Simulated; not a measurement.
# Co4N8C4, PBEsol: a self-consistent calculation at fixed positions

Program: an electronic-structure code (development build), plane waves with its own PAW datasets. The cell is a slab in vacuum. It was generated, and needn't be a real material.

## Input

Lengths are in Å, energies in eV and positions fractional. Keys for the starting density, mixing and convergence are left out.

```yaml
crystal:
  lattice:
    - [3.232054, 0.0, 0.0]
    - [0.22542, 9.634173, 0.0]
    - [0.0, 0.0, 21.81612761]
  atoms:
    - { symbol: Co, position: [0.417571, 0.502418, 0.47547354], spin: 3.0 }
    - { symbol: Co, position: [0.911461, 0.500599, 0.60877906], spin: -3.0 }
    - { symbol: Co, position: [0.408498, 0.998404, 0.47436497], spin: 3.0 }
    - { symbol: Co, position: [0.904449, 0.003163, 0.61037998], spin: -3.0 }
    - { symbol: "N", position: [0.414675, 0.381125, 0.38962002] }
    - { symbol: "N", position: [0.894997, 0.381714, 0.52115864] }
    - { symbol: "N", position: [0.902785, 0.879051, 0.43206753] }
    - { symbol: "N", position: [0.398408, 0.881389, 0.56446777] }
    - { symbol: "N", position: [0.428214, 0.124545, 0.38999166] }
    - { symbol: "N", position: [0.907616, 0.118003, 0.52075603] }
    - { symbol: "N", position: [0.92748, 0.62527, 0.42961612] }
    - { symbol: "N", position: [0.381978, 0.612956, 0.56796185] }
    - { symbol: C, position: [0.41026, 0.250333, 0.3907008] }
    - { symbol: C, position: [0.893005, 0.251797, 0.52050906] }
    - { symbol: C, position: [0.9111, 0.755828, 0.430064] }
    - { symbol: C, position: [0.399581, 0.755454, 0.56381183] }
kpoints:
  mp_grid: { grid: [6, 2, 1], shift: [0.0, 0.0, 0.0] }
magnetization:
  spin_polarized: true
scf:
  occupations: { method: fermi_dirac, width: 0.0145 }
hamiltonian:
  pseudopotentials: { kind: paw }
  xc: pbesol
efield:
  axis: 3
  dipole_correction: true
basis:
  ecutwfc: 420
```

## Result

- Free energy: -24371.8687 eV per cell, -1523.2418 eV per atom (its zero depends on the PAW datasets)
- Energy extrapolated to zero smearing: -24371.8639 eV per cell
- Valence electrons: 124
- k-points at the start of the run: 8
- Spin: collinear
- Total spin moment of the cell: about 0.5 μB

Electrons near each atom are the smooth valence density's integral over a sphere (radii in Å: Co 1.39, N 1.02, C 1.06). The spheres may overlap, only waves up to 11 Å⁻¹ are summed, and the values aren't ionic charges. The spin moments are the program's own, from other spheres that don't overlap.

| Atom | Electrons | Spin moment, μB |
|---|---|---|
| Co 1 | 16.15 | 2.12 |
| Co 2 | 16.09 | -1.98 |
| Co 3 | 16.19 | 2.18 |
| Co 4 | 15.97 | -2.00 |
| N 5 | 5.02 | 0.10 |
| N 6 | 5.23 | 0.00 |
| N 7 | 5.31 | 0.07 |
| N 8 | 5.29 | -0.03 |
| N 9 | 5.14 | 0.08 |
| N 10 | 5.15 | 0.00 |
| N 11 | 5.13 | 0.10 |
| N 12 | 5.00 | -0.06 |
| C 13 | 5.16 | 0.00 |
| C 14 | 4.91 | 0.01 |
| C 15 | 5.25 | 0.01 |
| C 16 | 4.79 | -0.01 |

Long-wave Fourier components of the smooth valence density, as the integral over the cell of the density times exp(-iG·r), in electrons:

| h k l | d, Å | Re | Im |
|---|---|---|---|
| 0 0 1 | 21.816 | -109 | 8.68 |
| 0 0 2 | 10.908 | 71.1 | -11.8 |
| 0 1 0 | 9.634 | 0.07 | 0.11 |
| 0 1 1 | 8.813 | -4.64 | -0.83 |
| 0 1 -1 | 8.813 | 4.62 | -0.79 |
| 0 0 3 | 7.272 | -26.5 | 6.93 |
| 0 1 2 | 7.221 | 6.26 | 2.30 |
| 0 1 -2 | 7.221 | -6.43 | 1.81 |
| 0 1 3 | 5.804 | -3.83 | -2.62 |
| 0 1 -3 | 5.804 | 4.01 | -1.24 |
| 0 0 4 | 5.454 | -7.48 | 4.47 |
| 0 2 0 | 4.817 | 49.5 | -0.41 |
| 0 1 4 | 4.746 | -1.47 | 0.11 |
| 0 1 -4 | 4.746 | 1.63 | -2.15 |

A later search on this cell and these settings reached a state 15 meV per atom lower, so the state above isn't the ground state.
